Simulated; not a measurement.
# SnMnPd2, RPBE: a self-consistent calculation at fixed positions

Program: an electronic-structure code (development build), plane waves with its own PAW datasets. The cell matches entry 1539374 of the Crystallography Open Database, at 0.992 times its volume per atom.

## Input

Lengths are in Å, energies in eV and positions fractional. Keys for the starting density, mixing and convergence are left out.

```yaml
crystal:
  lattice:
    - [0.0, 3.18248093, 3.18248093]
    - [3.18248093, 0.0, 3.18248093]
    - [3.18248093, 3.18248093, 0.0]
  atoms:
    - { symbol: Sn, position: [0.5, 0.5, 0.5] }
    - { symbol: Mn, position: [0.0, 0.0, 0.0] }
    - { symbol: Pd, position: [0.25, 0.25, 0.25] }
    - { symbol: Pd, position: [0.75, 0.75, 0.75] }
kpoints:
  mp_grid: { grid: [5, 5, 5], shift: [0.0, 0.0, 0.0] }
magnetization:
  spin_polarized: false
scf:
  occupations: { method: tetrahedron }
  lower_state_search: "off"
hamiltonian:
  pseudopotentials: { kind: paw }
  xc: rpbe
basis:
  ecutwfc: 420
```

## Result

- Free energy: -23896.9305 eV per cell, -5974.2326 eV per atom (its zero depends on the PAW datasets)
- Valence electrons: 65
- k-points at the start of the run: 10
- Spin: not polarised

Electrons near each atom are the smooth valence density's integral over a sphere (radii in Å: Sn 1.40, Mn 1.40, Pd 1.40). The spheres may overlap, only waves up to 11 Å⁻¹ are summed, and the values aren't ionic charges.

| Atom | Electrons |
|---|---|
| Sn 1 | 12.36 |
| Mn 2 | 14.27 |
| Pd 3 | 17.39 |
| Pd 4 | 17.39 |

Long-wave Fourier components of the smooth valence density, as its integral over the cell times exp(-iG·r), in electrons:

| h k l | d, Å | Re | Im |
|---|---|---|---|
| 0 0 1 | 3.675 | 2.11 | 0.00 |
| 0 1 0 | 3.675 | 2.11 | 0.00 |
| 1 0 0 | 3.675 | 2.11 | 0.00 |
| 1 1 1 | 3.675 | 2.11 | 0.00 |
| 0 1 1 | 3.183 | -5.10 | 0.00 |
| 1 0 1 | 3.183 | -5.10 | 0.00 |
| 1 1 0 | 3.183 | -5.10 | 0.00 |
| 0 1 -1 | 2.250 | 31.8 | 0.00 |
| 1 0 -1 | 2.250 | 31.8 | 0.00 |
| 1 1 2 | 2.250 | 31.8 | 0.00 |
| 1 -1 0 | 2.250 | 31.8 | 0.00 |
| 1 2 1 | 2.250 | 31.8 | 0.00 |
| 2 1 1 | 2.250 | 31.8 | 0.00 |
| 0 1 2 | 1.919 | 2.26 | 0.00 |

This state isn't known to be the ground state.
